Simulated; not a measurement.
# YP, HSE06: a self-consistent calculation at fixed positions

Program: an electronic-structure code (development build), plane waves with its own PAW datasets. The cell is a known structure type with other elements put in, at an estimated volume. It was generated, and needn't be a real material.

## Input

Lengths are in Å, energies in eV and positions fractional. Keys for the starting density, mixing and convergence are left out.

```yaml
crystal:
  lattice:
    - [0.0, 2.861307, 2.861307]
    - [2.861307, 0.0, 2.861307]
    - [2.861307, 2.861307, 0.0]
  atoms:
    - { symbol: "Y", position: [0.0, 0.0, 0.0] }
    - { symbol: P, position: [0.5, 0.5, 0.5] }
kpoints:
  mp_grid: { grid: [3, 3, 3], shift: [0, 0, 0] }
magnetization:
  spin_polarized: false
scf:
  occupations: { method: gaussian, width: 0.0459 }
hamiltonian:
  pseudopotentials: { kind: paw }
  xc: hse06
basis:
  ecutwfc: 420
```

## Result

The hybrid ran on the mesh above. Its free energy and density were then corrected to a 5×5×5 mesh, by adding the change that a PBE run showed between the two meshes.

- Free energy: -4610.8145 eV per cell, -2305.4073 eV per atom (its zero depends on the PAW datasets)
- Valence electrons: 16
- k-points at the start of the run: 4
- Spin: not polarised

Electrons near each atom are the smooth valence density's integral over a sphere (radii in Å: Y 1.40, P 1.39). The spheres may overlap, only waves up to 11 Å⁻¹ are summed, and the values aren't ionic charges.

| Atom | Electrons |
|---|---|
| Y 1 | 8.76 |
| P 2 | 4.69 |

Long-wave Fourier components of the smooth valence density, as the integral over the cell of the density times exp(-iG·r), in electrons:

| h k l | d, Å | Re | Im |
|---|---|---|---|
| 0 1 0 | 3.304 | 3.47 | 0.00 |
| 1 0 0 | 3.304 | 3.47 | 0.00 |
| 1 1 1 | 3.304 | 3.47 | 0.00 |
| 0 0 1 | 3.304 | 3.47 | 0.00 |
| 0 1 1 | 2.861 | 6.60 | 0.00 |
| 1 0 1 | 2.861 | 6.60 | 0.00 |
| 1 1 0 | 2.861 | 6.60 | 0.00 |
| 0 1 -1 | 2.023 | 3.20 | 0.00 |
| 1 0 -1 | 2.023 | 3.20 | 0.00 |
| 1 1 2 | 2.023 | 3.20 | 0.00 |
| 1 2 1 | 2.023 | 3.20 | 0.00 |
| 1 -1 0 | 2.023 | 3.20 | 0.00 |
| 2 1 1 | 2.023 | 3.20 | 0.00 |
| 0 2 1 | 1.725 | 2.13 | 0.00 |

This state isn't known to be the ground state.
